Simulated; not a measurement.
# Na4O8Ga4, r2SCAN: a self-consistent calculation at fixed positions

Program: an electronic-structure code (development build), plane waves with its own PAW datasets. The cell matches entry 1535667 of the Crystallography Open Database, at 0.996 times its volume per atom.

## Input

Lengths are in Å, energies in eV and positions fractional. Keys for the starting density, mixing and convergence are left out.

```yaml
crystal:
  lattice:
    - [5.490667, 0.0, 0.0]
    - [0.0, 7.196389, 0.0]
    - [0.0, 0.0, 5.290934]
  atoms:
    - { symbol: Na, position: [0.5659, 0.8769, 0.0111] }
    - { symbol: Na, position: [0.4341, 0.1231, 0.5111] }
    - { symbol: Na, position: [0.9341, 0.3769, 0.5111] }
    - { symbol: Na, position: [0.0659, 0.6231, 0.0111] }
    - { symbol: O, position: [0.3847, 0.1649, 0.08] }
    - { symbol: O, position: [0.6153, 0.8351, 0.58] }
    - { symbol: O, position: [0.1153, 0.6649, 0.58] }
    - { symbol: O, position: [0.8847, 0.3351, 0.08] }
    - { symbol: O, position: [0.9636, 0.9136, 0.1584] }
    - { symbol: O, position: [0.0364, 0.0864, 0.6584] }
    - { symbol: O, position: [0.5364, 0.4136, 0.6584] }
    - { symbol: O, position: [0.4636, 0.5864, 0.1584] }
    - { symbol: Ga, position: [0.0633, 0.126, 0.0] }
    - { symbol: Ga, position: [0.9367, 0.874, 0.5] }
    - { symbol: Ga, position: [0.4367, 0.626, 0.5] }
    - { symbol: Ga, position: [0.5633, 0.374, 0.0] }
kpoints:
  mp_grid: { grid: [4, 3, 4], shift: [0.0, 0.0, 0.0] }
magnetization:
  spin_polarized: false
scf:
  occupations: { method: fermi_dirac }
  lower_state_search: "off"
hamiltonian:
  pseudopotentials: { kind: paw }
  xc: r2scan
basis:
  ecutwfc: 500
```

## Result

- Free energy: -25676.3135 eV per cell, -1604.7696 eV per atom (its zero depends on the PAW datasets)
- Energy extrapolated to zero smearing: -25676.3135 eV per cell
- Valence electrons: 136
- k-points at the start of the run: 18
- Spin: not polarised

Electrons near each atom are the smooth valence density's integral over a sphere (radii in Å: Na 1.40, O 0.95, Ga 1.40). The spheres may overlap, only waves up to 11 Å⁻¹ are summed, and the values aren't ionic charges.

| Atom | Electrons |
|---|---|
| Na 1 | 8.44 |
| Na 2 | 8.44 |
| Na 3 | 8.44 |
| Na 4 | 8.44 |
| O 5 | 5.78 |
| O 6 | 5.78 |
| O 7 | 5.78 |
| O 8 | 5.78 |
| O 9 | 5.79 |
| O 10 | 5.79 |
| O 11 | 5.79 |
| O 12 | 5.79 |
| Ga 13 | 13.45 |
| Ga 14 | 13.45 |
| Ga 15 | 13.45 |
| Ga 16 | 13.45 |

Long-wave Fourier components of the smooth valence density, as its integral over the cell times exp(-iG·r), in electrons:

| h k l | d, Å | Re | Im |
|---|---|---|---|
| 1 1 0 | 4.365 | 17.2 | 0.00 |
| 1 -1 0 | 4.365 | 17.2 | 0.00 |
| 0 1 1 | 4.263 | 1.88 | -18.8 |
| 0 1 -1 | 4.263 | -1.88 | -18.8 |
| 0 2 0 | 3.598 | -0.09 | 0.00 |
| 1 1 1 | 3.367 | 0.61 | -5.98 |
| 1 1 -1 | 3.367 | -0.61 | -5.98 |
| 1 -1 1 | 3.367 | 0.61 | -5.98 |
| 1 -1 -1 | 3.367 | -0.61 | -5.98 |
| 1 2 0 | 3.010 | -39.2 | 0.00 |
| 1 -2 0 | 3.010 | 39.2 | 0.00 |
| 2 0 0 | 2.745 | 59.0 | 0.00 |
| 0 0 2 | 2.646 | 60.7 | -33.1 |
| 1 2 1 | 2.616 | 15.7 | -36.4 |

This state isn't known to be the ground state.
